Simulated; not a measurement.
# SePb, PBE: a self-consistent calculation at fixed positions

Program: an electronic-structure code (development build), plane waves with its own PAW datasets. The cell is a known structure type with other elements put in, then strained and with its atoms displaced. It was generated, and needn't be a real material.

## Input

Lengths are in Å, energies in eV and positions fractional. Keys for the starting density, mixing and convergence are left out.

```yaml
crystal:
  lattice:
    - [-0.003935, 2.778589, 2.777349]
    - [2.781547, -0.003612, 2.777025]
    - [2.779613, 2.776331, -0.001677]
  atoms:
    - { symbol: Se, position: [0.498795, 0.502171, 0.46325] }
    - { symbol: Pb, position: [0.016875, 0.005859, 0.998772] }
kpoints:
  mp_grid: { grid: [6, 6, 6], shift: [0.0, 0.0, 0.0] }
magnetization:
  spin_polarized: false
scf:
  occupations: { method: tetrahedron }
  lower_state_search: "off"
hamiltonian:
  pseudopotentials: { kind: paw }
  xc: pbe
basis:
  ecutwfc: 420
```

## Result

- Free energy: -17375.2717 eV per cell, -8687.6358 eV per atom (its zero depends on the PAW datasets)
- Valence electrons: 30
- k-points at the start of the run: 112
- Spin: not polarised

Electrons near each atom are the smooth valence density's integral over a sphere (radii in Å: Se 1.40, Pb 1.40). The spheres may overlap, only waves up to 11 Å⁻¹ are summed, and the values aren't ionic charges.

| Atom | Electrons |
|---|---|
| Se 1 | 15.26 |
| Pb 2 | 12.18 |

Long-wave Fourier components of the smooth valence density, as its integral over the cell times exp(-iG·r), in electrons:

| h k l | d, Å | Re | Im |
|---|---|---|---|
| 1 0 0 | 3.212 | -3.43 | -0.93 |
| 0 1 0 | 3.212 | -3.40 | -0.14 |
| 0 0 1 | 3.209 | -3.09 | -2.53 |
| 1 1 1 | 3.207 | -3.17 | -3.59 |
| 0 1 1 | 2.783 | 17.1 | 2.06 |
| 1 0 1 | 2.779 | 16.9 | 1.81 |
| 1 1 0 | 2.778 | 17.2 | -1.03 |
| 1 -1 0 | 1.968 | 11.8 | -0.12 |
| 1 0 -1 | 1.967 | 11.6 | -2.16 |
| 0 1 -1 | 1.965 | 11.5 | -2.04 |
| 1 2 1 | 1.965 | 11.5 | 0.90 |
| 1 1 2 | 1.964 | 10.9 | 2.85 |
| 2 1 1 | 1.964 | 11.4 | 0.78 |
| 1 -1 -1 | 1.679 | -3.30 | 1.08 |

This state isn't known to be the ground state.
